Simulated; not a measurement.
# ScCsS2, Hartree-Fock: a self-consistent calculation at fixed positions

Program: an electronic-structure code (development build), plane waves with its own PAW datasets. The cell is a known structure type with other elements put in, then strained and with its atoms displaced. It was generated, and needn't be a real material.

## Input

Lengths are in Å, energies in eV and positions fractional. Keys for the starting density, mixing and convergence are left out.

```yaml
crystal:
  lattice:
    - [3.935614, 0.020173, 0.047438]
    - [-1.950337, 3.40473, -0.022737]
    - [-1.874407, 1.130279, 7.331695]
  atoms:
    - { symbol: Sc, position: [0.427742, 0.419555, 0.504477] }
    - { symbol: Cs, position: [0.00875, 0.916423, 0.029177] }
    - { symbol: S, position: [0.246935, 0.805613, 0.725103] }
    - { symbol: S, position: [0.803866, 0.216169, 0.307543] }
kpoints:
  mp_grid: { grid: [3, 3, 2], shift: [0, 0, 0] }
magnetization:
  spin_polarized: false
scf:
  occupations: { method: fermi_dirac }
hamiltonian:
  pseudopotentials: { kind: paw }
  xc: hf
basis:
  ecutwfc: 420
```

## Result

The hybrid ran on the mesh above. Its free energy and density were then corrected to a 5×5×3 mesh, by adding the change that a PBE run showed between the two meshes.

- Free energy: -9502.9477 eV per cell, -2375.7369 eV per atom (its zero depends on the PAW datasets)
- Valence electrons: 32
- k-points at the start of the run: 10
- Spin: not polarised

Electrons near each atom are the smooth valence density's integral over a sphere (radii in Å: Sc 1.40, Cs 1.40, S 1.32). The spheres may overlap, only waves up to 11 Å⁻¹ are summed, and the values aren't ionic charges.

| Atom | Electrons |
|---|---|
| Sc 1 | 9.14 |
| Cs 2 | 6.80 |
| S 3 | 5.50 |
| S 4 | 5.58 |

Long-wave Fourier components of the smooth valence density, as its integral over the cell times exp(-iG·r), in electrons:

| h k l | d, Å | Re | Im |
|---|---|---|---|
| 0 0 1 | 7.354 | -5.17 | -0.71 |
| 0 0 2 | 3.677 | 4.71 | -0.63 |
| 1 0 0 | 3.395 | -1.01 | -3.32 |
| 0 1 0 | 3.374 | -0.68 | -1.51 |
| 1 -1 -1 | 3.345 | -4.50 | -1.28 |
| 1 -1 0 | 3.263 | 3.82 | -1.73 |
| 0 1 1 | 3.262 | 2.85 | 5.27 |
| 1 0 -1 | 3.251 | 2.95 | 3.87 |
| 1 0 1 | 2.937 | 12.8 | 0.52 |
| 0 1 -1 | 2.903 | 11.6 | 4.94 |
| 1 -1 -2 | 2.865 | 13.5 | 0.03 |
| 1 -1 1 | 2.717 | -0.89 | -1.75 |
| 0 1 2 | 2.701 | -1.63 | -2.41 |
| 1 0 -2 | 2.678 | -1.13 | -2.01 |

This state isn't known to be the ground state.
